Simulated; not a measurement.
# TlAlF4Fe, a composed functional: a self-consistent calculation at fixed positions

Program: an electronic-structure code (development build), plane waves with its own PAW datasets. The cell is a crystal's, with a point defect. It was generated, and needn't be a real material.

## Input

Lengths are in Å, energies in eV and positions fractional. Keys for the starting density, mixing and convergence are left out.

```yaml
crystal:
  lattice:
    - [3.811984, 0.003738, -0.001969]
    - [0.003738, 3.801716, -0.002557]
    - [-0.003465, -0.004499, 6.705299]
  atoms:
    - { symbol: Tl, position: [0.498254, 0.495852, 0.508607] }
    - { symbol: Al, position: [0.009677, 0.010421, 0.989387] }
    - { symbol: F, position: [0.489693, 0.000707, 0.007317] }
    - { symbol: F, position: [0.98293, 0.485488, 0.004094] }
    - { symbol: F, position: [0.001766, 0.996221, 0.276957] }
    - { symbol: F, position: [0.002324, 0.996124, 0.730232] }
    - { symbol: Fe, position: [0.574728, 0.482708, 0.943936] }
kpoints:
  mp_grid: { grid: [3, 3, 2], shift: [0, 0, 0] }
magnetization:
  spin_polarized: false
scf:
  occupations: { method: gaussian, width: 0.0755 }
hamiltonian:
  pseudopotentials: { kind: paw }
  xc:
    exchange: pbe
    correlation: pbe
    exx: [{ coeff: 0.29, omega: 1.194 }, { coeff: 0.092 }]
basis:
  ecutwfc: 420
```

## Result

The hybrid ran on the mesh above. Its free energy and density were then corrected to a 5×5×3 mesh, by adding the change that a PBE run showed between the two meshes.

- Free energy: -19692.5440 eV per cell, -2813.2206 eV per atom (its zero depends on the PAW datasets)
- Valence electrons: 60
- k-points at the start of the run: 10
- Spin: not polarised

Electrons near each atom are the smooth valence density's integral over a sphere (radii in Å: Tl 1.40, Al 1.40, F 0.96, Fe 1.40). The spheres may overlap, only waves up to 11 Å⁻¹ are summed, and the values aren't ionic charges.

| Atom | Electrons |
|---|---|
| Tl 1 | 11.16 |
| Al 2 | 3.95 |
| F 3 | 6.86 |
| F 4 | 7.03 |
| F 5 | 6.72 |
| F 6 | 6.77 |
| Fe 7 | 17.20 |

Long-wave Fourier components of the smooth valence density, as its integral over the cell times exp(-iG·r), in electrons:

| h k l | d, Å | Re | Im |
|---|---|---|---|
| 0 0 1 | 6.705 | 15.9 | 5.39 |
| 1 0 0 | 3.812 | -7.21 | 5.86 |
| 0 1 0 | 3.802 | -8.52 | -2.01 |
| 0 0 2 | 3.353 | 17.3 | 6.84 |
| 1 0 -1 | 3.315 | -1.75 | 9.51 |
| 1 0 1 | 3.312 | -5.70 | 1.51 |
| 0 1 -1 | 3.309 | -5.37 | 2.97 |
| 0 1 1 | 3.305 | -4.39 | -6.39 |
| 1 1 0 | 2.695 | 17.0 | -4.95 |
| 1 -1 0 | 2.689 | 15.7 | -6.95 |
| 1 0 -2 | 2.519 | -18.8 | 8.42 |
| 1 0 2 | 2.516 | -25.0 | -0.91 |
| 0 1 -2 | 2.516 | -23.4 | 4.03 |
| 0 1 2 | 2.513 | -22.0 | -7.47 |

This state isn't known to be the ground state.
